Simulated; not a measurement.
# HCaGaSi, r2SCAN: a self-consistent calculation at fixed positions

Program: an electronic-structure code (development build), plane waves with its own PAW datasets. The cell is a crystal's, with a point defect. It was generated, and needn't be a real material.

## Input

Lengths are in Å, energies in eV and positions fractional. Keys for the starting density, mixing and convergence are left out.

```yaml
crystal:
  lattice:
    - [3.913878, 0.077116, -0.104967]
    - [-1.890154, 3.453488, 0.0754]
    - [-0.122201, 0.030806, 4.796388]
  atoms:
    - { symbol: H, position: [0.644659, 0.34403, 0.93074] }
    - { symbol: Ca, position: [0.285959, 0.6709, 0.430147] }
    - { symbol: Ga, position: [0.680144, 0.323342, 0.548486] }
    - { symbol: Si, position: [0.970464, 0.982564, 0.013792] }
kpoints:
  mp_grid: { grid: [5, 5, 4], shift: [0.5, 0.0, 0.5] }
magnetization:
  spin_polarized: false
scf:
  occupations: { method: methfessel_paxton, width: 0.0932 }
  lower_state_search: "off"
hamiltonian:
  pseudopotentials: { kind: paw }
  xc: r2scan
basis:
  ecutwfc: 500
```

## Result

- Free energy: -6262.2942 eV per cell, -1565.5736 eV per atom (its zero depends on the PAW datasets)
- Energy extrapolated to zero smearing: -6262.2941 eV per cell
- Valence electrons: 28
- k-points at the start of the run: 50
- Spin: not polarised

Electrons near each atom are the smooth valence density's integral over a sphere (radii in Å: H 0.66, Ca 1.40, Ga 1.40, Si 1.40). The spheres may overlap, only waves up to 11 Å⁻¹ are summed, and the values aren't ionic charges.

| Atom | Electrons |
|---|---|
| H 1 | 0.55 |
| Ca 2 | 8.97 |
| Ga 3 | 12.35 |
| Si 4 | 2.90 |

Long-wave Fourier components of the smooth valence density, as its integral over the cell times exp(-iG·r), in electrons:

| h k l | d, Å | Re | Im |
|---|---|---|---|
| 0 0 1 | 4.791 | -14.3 | 0.19 |
| 0 1 0 | 3.490 | -6.23 | -3.70 |
| 1 0 0 | 3.468 | -4.53 | 3.61 |
| 1 -1 0 | 3.354 | -9.39 | -4.09 |
| 1 0 -1 | 2.864 | 9.98 | -1.49 |
| 0 1 1 | 2.841 | 11.2 | 2.59 |
| 1 -1 -1 | 2.817 | 5.64 | 2.94 |
| 0 1 -1 | 2.801 | 1.93 | 3.22 |
| 1 0 1 | 2.758 | 0.28 | -3.18 |
| 1 -1 1 | 2.683 | 12.6 | 2.73 |
| 0 0 2 | 2.396 | 10.1 | -0.58 |
| 1 1 0 | 2.034 | 11.0 | 0.85 |
| 1 0 -2 | 2.009 | -9.22 | 2.30 |
| 1 -1 -2 | 1.999 | -0.79 | -3.33 |

This state isn't known to be the ground state.
